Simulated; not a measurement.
# ZrRh3, PBE: a self-consistent calculation at fixed positions

Program: an electronic-structure code (development build), plane waves with its own PAW datasets. The cell is a known structure type with other elements put in, then strained and with its atoms displaced. It was generated, and needn't be a real material.

## Input

Lengths are in Å, energies in eV and positions fractional. Keys for the starting density, mixing and convergence are left out.

```yaml
crystal:
  lattice:
    - [3.909662, 0.127694, 0.018317]
    - [0.127694, 3.844614, -0.035749]
    - [0.018317, -0.035749, 3.875588]
  atoms:
    - { symbol: Zr, position: [0.031022, 0.064705, 0.992524] }
    - { symbol: Rh, position: [0.962867, 0.50476, 0.476934] }
    - { symbol: Rh, position: [0.449452, 0.076423, 0.484548] }
    - { symbol: Rh, position: [0.508938, 0.498909, 0.96123] }
kpoints:
  mp_grid: { grid: [5, 5, 5], shift: [0.5, 0.5, 0.0] }
magnetization:
  spin_polarized: false
scf:
  occupations: { method: fermi_dirac }
  lower_state_search: "off"
hamiltonian:
  pseudopotentials: { kind: paw }
  xc: pbe
basis:
  ecutwfc: 420
```

## Result

- Free energy: -23393.7052 eV per cell, -5848.4263 eV per atom (its zero depends on the PAW datasets)
- Energy extrapolated to zero smearing: -23393.6478 eV per cell
- Valence electrons: 63
- k-points at the start of the run: 63
- Spin: not polarised

Electrons near each atom are the smooth valence density's integral over a sphere (radii in Å: Zr 1.40, Rh 1.40). The spheres may overlap, only waves up to 11 Å⁻¹ are summed, and the values aren't ionic charges.

| Atom | Electrons |
|---|---|
| Zr 1 | 10.59 |
| Rh 2 | 16.64 |
| Rh 3 | 16.69 |
| Rh 4 | 16.64 |

Long-wave Fourier components of the smooth valence density, as its integral over the cell times exp(-iG·r), in electrons:

| h k l | d, Å | Re | Im |
|---|---|---|---|
| 1 0 0 | 3.903 | -4.94 | -1.85 |
| 0 0 1 | 3.875 | -5.30 | 0.34 |
| 0 1 0 | 3.838 | -7.15 | -8.62 |
| 1 1 0 | 2.832 | -5.29 | -4.12 |
| 1 0 1 | 2.764 | -4.62 | -2.31 |
| 0 1 -1 | 2.753 | -3.40 | 3.65 |
| 1 0 -1 | 2.736 | -4.50 | 2.95 |
| 0 1 1 | 2.701 | -3.93 | 0.48 |
| 1 -1 0 | 2.651 | -1.39 | -8.85 |
| 1 1 -1 | 2.293 | 26.8 | -6.36 |
| 1 1 1 | 2.279 | 26.7 | 1.66 |
| 1 -1 1 | 2.209 | 23.1 | 11.4 |
| 1 -1 -1 | 2.167 | 23.9 | 4.03 |
| 2 0 0 | 1.952 | 20.0 | 4.86 |

This state isn't known to be the ground state.
